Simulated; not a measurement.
# Lu2Na2S4, a composed functional: a self-consistent calculation at fixed positions

Program: an electronic-structure code (development build), plane waves with its own PAW datasets. The cell is a crystal's, with a point defect. It was generated, and needn't be a real material.

## Input

Lengths are in Å, energies in eV and positions fractional. Keys for the starting density, mixing and convergence are left out.

```yaml
crystal:
  lattice:
    - [5.828141, 3.329787, -0.027896]
    - [-1.942371, 3.329195, 0.014046]
    - [-0.035834, -2.212567, 6.780217]
  atoms:
    - { symbol: Lu, position: [0.242524, 0.745313, 0.522037] }
    - { symbol: Na, position: [0.734787, 0.260661, 0.486484] }
    - { symbol: Na, position: [0.992975, 0.985901, 0.006138] }
    - { symbol: Lu, position: [0.485206, 0.506802, 0.992096] }
    - { symbol: S, position: [0.145784, 0.324593, 0.723509] }
    - { symbol: S, position: [0.620079, 0.877723, 0.777266] }
    - { symbol: S, position: [0.404571, 0.115852, 0.273755] }
    - { symbol: S, position: [0.865424, 0.65736, 0.291509] }
kpoints:
  mp_grid: { grid: [3, 5, 3], shift: [0.5, 0.5, 0.5] }
magnetization:
  spin_polarized: false
scf:
  occupations: { method: fermi_dirac }
  lower_state_search: "off"
hamiltonian:
  pseudopotentials: { kind: paw }
  xc: { exchange: { pbe: 0.41, b88: 0.59 }, correlation: pbesol }
total_charge: -2
basis:
  ecutwfc: 420
```

## Result

- Free energy: -36133.5893 eV per cell, -4516.6987 eV per atom (its zero depends on the PAW datasets)
- Energy extrapolated to zero smearing: -36133.5365 eV per cell
- Valence electrons: 94
- k-points at the start of the run: 23
- Spin: not polarised

Electrons near each atom are the smooth valence density's integral over a sphere (radii in Å: Lu 1.40, Na 1.40, S 1.32). The spheres may overlap, only waves up to 11 Å⁻¹ are summed, and the values aren't ionic charges.

| Atom | Electrons |
|---|---|
| Lu 1 | 23.11 |
| Na 2 | 8.55 |
| Na 3 | 8.31 |
| Lu 4 | 23.04 |
| S 5 | 5.61 |
| S 6 | 5.51 |
| S 7 | 5.48 |
| S 8 | 5.46 |

Long-wave Fourier components of the smooth valence density, as its integral over the cell times exp(-iG·r), in electrons:

| h k l | d, Å | Re | Im |
|---|---|---|---|
| 0 0 1 | 6.782 | -1.92 | 3.29 |
| 1 0 0 | 6.614 | -15.5 | -15.8 |
| 1 0 -1 | 5.199 | -20.2 | 13.4 |
| 1 0 1 | 4.377 | -9.46 | 10.8 |
| 0 1 0 | 3.714 | -11.3 | 13.4 |
| 0 1 -1 | 3.700 | -8.07 | -8.76 |
| 0 0 2 | 3.391 | 37.6 | 0.12 |
| 1 -1 0 | 3.316 | 1.17 | 0.58 |
| 2 0 0 | 3.307 | -0.06 | 0.90 |
| 1 1 -1 | 3.284 | 0.09 | -2.34 |
| 1 0 -2 | 3.251 | -1.77 | -8.13 |
| 2 0 -1 | 3.195 | 37.1 | 8.25 |
| 1 -1 1 | 3.177 | 36.9 | 4.61 |
| 1 1 0 | 3.166 | 37.2 | 3.55 |

This state isn't known to be the ground state.
